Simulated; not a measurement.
# W2O4, a composed functional: a self-consistent calculation at fixed positions

Program: an electronic-structure code (development build), plane waves with its own PAW datasets. The cell is a slab in vacuum. It was generated, and needn't be a real material.

## Input

Lengths are in Å, energies in eV and positions fractional. Keys for the starting density, mixing and convergence are left out.

```yaml
crystal:
  lattice:
    - [2.718761, 0.0, 0.0]
    - [-0.07118, -2.827817, 0.0]
    - [0.0, 0.0, 23.25572418]
  atoms:
    - { symbol: W, position: [0.020426, 0.071758, 0.36550141] }
    - { symbol: W, position: [0.475282, 0.518521, 0.52098244] }
    - { symbol: O, position: [0.546881, 0.458467, 0.41657124] }
    - { symbol: O, position: [0.070476, 0.034845, 0.56192257] }
    - { symbol: O, position: [0.043543, 0.056466, 0.46472928] }
    - { symbol: O, position: [0.500026, 0.521968, 0.63449859] }
kpoints:
  mp_grid: { grid: [7, 6, 1], shift: [0.5, 0.5, 0.0] }
magnetization:
  spin_polarized: false
scf:
  occupations: { method: fermi_dirac }
  lower_state_search: "off"
hamiltonian:
  pseudopotentials: { kind: paw }
  xc: { exchange: r2scan, correlation: pbe }
efield:
  axis: 3
  dipole_correction: true
basis:
  ecutwfc: 500
```

## Result

- Free energy: -23052.6145 eV per cell, -3842.1024 eV per atom (its zero depends on the PAW datasets)
- Energy extrapolated to zero smearing: -23052.5558 eV per cell
- Valence electrons: 52
- k-points at the start of the run: 21
- Spin: not polarised

Electrons near each atom are the smooth valence density's integral over a sphere (radii in Å: W 1.40, O 0.95). The spheres may overlap, only waves up to 11 Å⁻¹ are summed, and the values aren't ionic charges.

| Atom | Electrons |
|---|---|
| W 1 | 12.32 |
| W 2 | 12.52 |
| O 3 | 5.71 |
| O 4 | 5.73 |
| O 5 | 5.68 |
| O 6 | 5.12 |

Long-wave Fourier components of the smooth valence density, as its integral over the cell times exp(-iG·r), in electrons:

| h k l | d, Å | Re | Im |
|---|---|---|---|
| 0 0 1 | 23.256 | -43.3 | -6.05 |
| 0 0 2 | 11.628 | 22.8 | 7.38 |
| 0 0 3 | 7.752 | -3.15 | -3.11 |
| 0 0 4 | 5.814 | -5.89 | -3.51 |
| 0 0 5 | 4.651 | 3.30 | 8.28 |
| 0 0 6 | 3.876 | 4.21 | -9.18 |
| 0 0 7 | 3.322 | -8.58 | 7.11 |
| 0 0 8 | 2.907 | 6.22 | -4.25 |
| 0 1 0 | 2.828 | -0.76 | -5.09 |
| 0 1 1 | 2.807 | -2.06 | -1.44 |
| 0 1 -1 | 2.807 | 4.34 | 9.49 |
| 0 1 2 | 2.748 | 2.53 | 5.13 |
| 0 1 -2 | 2.748 | -6.41 | -8.12 |
| 1 0 0 | 2.718 | -0.25 | -3.50 |

This state isn't known to be the ground state.
